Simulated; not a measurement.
# S8CsRbBi4Cu2, r2SCAN: a self-consistent calculation at fixed positions

Program: an electronic-structure code (development build), plane waves with its own PAW datasets. The cell is a crystal's, with a point defect. It was generated, and needn't be a real material.

## Input

Lengths are in Å, energies in eV and positions fractional. Keys for the starting density, mixing and convergence are left out.

```yaml
crystal:
  lattice:
    - [4.107506, 0.035622, 0.014786]
    - [1.991604, -7.010312, 0.06745]
    - [-0.052886, 0.123123, -14.473093]
  atoms:
    - { symbol: S, position: [0.272683, 0.482826, 0.639282] }
    - { symbol: S, position: [0.769891, 0.5158, 0.140265] }
    - { symbol: Cs, position: [0.104411, 0.773266, 2.0e-06] }
    - { symbol: Rb, position: [0.901079, 0.199511, 0.488869] }
    - { symbol: S, position: [0.009678, 0.992332, 0.760868] }
    - { symbol: S, position: [0.017965, 0.011309, 0.264261] }
    - { symbol: S, position: [0.24909, 0.468491, 0.360904] }
    - { symbol: S, position: [0.718139, 0.515015, 0.849679] }
    - { symbol: Bi, position: [0.365574, 0.251085, 0.814428] }
    - { symbol: Bi, position: [0.577674, 0.75377, 0.313921] }
    - { symbol: Bi, position: [0.653081, 0.689226, 0.697402] }
    - { symbol: Bi, position: [0.330823, 0.312238, 0.197981] }
    - { symbol: S, position: [0.434125, 0.156845, 0.993414] }
    - { symbol: S, position: [0.608203, 0.836317, 0.487904] }
    - { symbol: Cu, position: [0.170512, 0.692744, 0.517646] }
    - { symbol: Cu, position: [0.799442, 0.317002, 0.013892] }
kpoints:
  mp_grid: { grid: [5, 3, 2], shift: [0.5, 0.0, 0.0] }
magnetization:
  spin_polarized: false
scf:
  occupations: { method: gaussian, width: 0.189 }
  lower_state_search: "off"
hamiltonian:
  pseudopotentials: { kind: paw }
  xc: r2scan
basis:
  ecutwfc: 500
```

## Result

- Free energy: -79126.8009 eV per cell, -4945.4251 eV per atom (its zero depends on the PAW datasets)
- Energy extrapolated to zero smearing: -79126.8009 eV per cell
- Valence electrons: 164
- k-points at the start of the run: 16
- Spin: not polarised

Electrons near each atom are the smooth valence density's integral over a sphere (radii in Å: S 1.32, Cs 1.40, Rb 1.40, Bi 1.40, Cu 1.40). The spheres may overlap, only waves up to 11 Å⁻¹ are summed, and the values aren't ionic charges.

| Atom | Electrons |
|---|---|
| S 1 | 5.40 |
| S 2 | 5.44 |
| Cs 3 | 6.70 |
| Rb 4 | 7.46 |
| S 5 | 5.22 |
| S 6 | 5.24 |
| S 7 | 5.30 |
| S 8 | 5.37 |
| Bi 9 | 12.61 |
| Bi 10 | 12.63 |
| Bi 11 | 12.69 |
| Bi 12 | 12.68 |
| S 13 | 5.42 |
| S 14 | 5.41 |
| Cu 15 | 18.58 |
| Cu 16 | 18.66 |

Long-wave Fourier components of the smooth valence density, as its integral over the cell times exp(-iG·r), in electrons:

| h k l | d, Å | Re | Im |
|---|---|---|---|
| 0 0 1 | 14.471 | -0.52 | -0.15 |
| 0 0 2 | 7.236 | 6.88 | -0.32 |
| 0 1 0 | 7.027 | -24.3 | -0.24 |
| 0 1 -1 | 6.364 | 1.02 | -42.6 |
| 0 1 1 | 6.279 | -5.21 | -44.0 |
| 0 1 -2 | 5.085 | -5.50 | -10.3 |
| 0 1 2 | 4.998 | -1.53 | 10.4 |
| 0 0 3 | 4.824 | -0.22 | -1.31 |
| 0 1 -3 | 4.009 | 4.45 | 7.17 |
| 1 0 0 | 3.961 | -4.62 | -1.52 |
| 0 1 3 | 3.945 | -6.27 | 6.77 |
| 1 1 0 | 3.924 | 6.27 | -1.09 |
| 1 0 -1 | 3.823 | -1.29 | 18.6 |
| 1 0 1 | 3.818 | -4.53 | 18.7 |

This state isn't known to be the ground state.
